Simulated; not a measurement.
# PdSnLi, PBE: a self-consistent calculation at fixed positions

Program: an electronic-structure code (development build), plane waves with its own PAW datasets. The cell is a known structure type with other elements put in, then strained and with its atoms displaced. It was generated, and needn't be a real material.

## Input

Lengths are in Å, energies in eV and positions fractional. Keys for the starting density, mixing and convergence are left out.

```yaml
crystal:
  lattice:
    - [-0.000651, 2.982394, 2.979677]
    - [3.00423, -0.014487, 2.993513]
    - [3.010164, 3.002163, -0.02042]
  atoms:
    - { symbol: Pd, position: [0.45197, 0.47224, 0.584781] }
    - { symbol: Sn, position: [0.017326, 0.012675, 0.013475] }
    - { symbol: Li, position: [0.201186, 0.231737, 0.255208] }
kpoints:
  mp_grid: { grid: [5, 5, 5], shift: [0.0, 0.0, 0.0] }
magnetization:
  spin_polarized: false
scf:
  occupations: { method: fermi_dirac }
  lower_state_search: "off"
hamiltonian:
  pseudopotentials: { kind: paw }
  xc: pbe
basis:
  ecutwfc: 420
```

## Result

- Free energy: -13202.0296 eV per cell, -4400.6765 eV per atom (its zero depends on the PAW datasets)
- Energy extrapolated to zero smearing: -13202.0026 eV per cell
- Valence electrons: 35
- k-points at the start of the run: 63
- Spin: not polarised

Electrons near each atom are the smooth valence density's integral over a sphere (radii in Å: Pd 1.40, Sn 1.40, Li 1.40). The spheres may overlap, only waves up to 11 Å⁻¹ are summed, and the values aren't ionic charges.

| Atom | Electrons |
|---|---|
| Pd 1 | 17.24 |
| Sn 2 | 12.27 |
| Li 3 | 3.49 |

Long-wave Fourier components of the smooth valence density, as its integral over the cell times exp(-iG·r), in electrons:

| h k l | d, Å | Re | Im |
|---|---|---|---|
| 0 0 1 | 3.483 | -2.09 | 3.80 |
| 0 1 0 | 3.474 | -3.41 | -5.00 |
| 1 0 0 | 3.453 | -2.64 | -6.76 |
| 1 1 1 | 3.452 | -4.92 | 0.12 |
| 0 1 1 | 3.007 | 17.0 | -5.61 |
| 1 0 1 | 2.999 | 17.5 | -4.77 |
| 1 1 0 | 2.997 | 16.5 | 3.08 |
| 0 1 -1 | 2.132 | 13.3 | 5.52 |
| 1 1 2 | 2.126 | 13.4 | -5.93 |
| 1 0 -1 | 2.125 | 12.5 | 6.36 |
| 1 -1 0 | 2.122 | 15.2 | 1.15 |
| 1 2 1 | 2.120 | 14.6 | -0.25 |
| 2 1 1 | 2.108 | 14.1 | 0.84 |
| 0 1 2 | 1.816 | 0.37 | 5.17 |

This state isn't known to be the ground state.
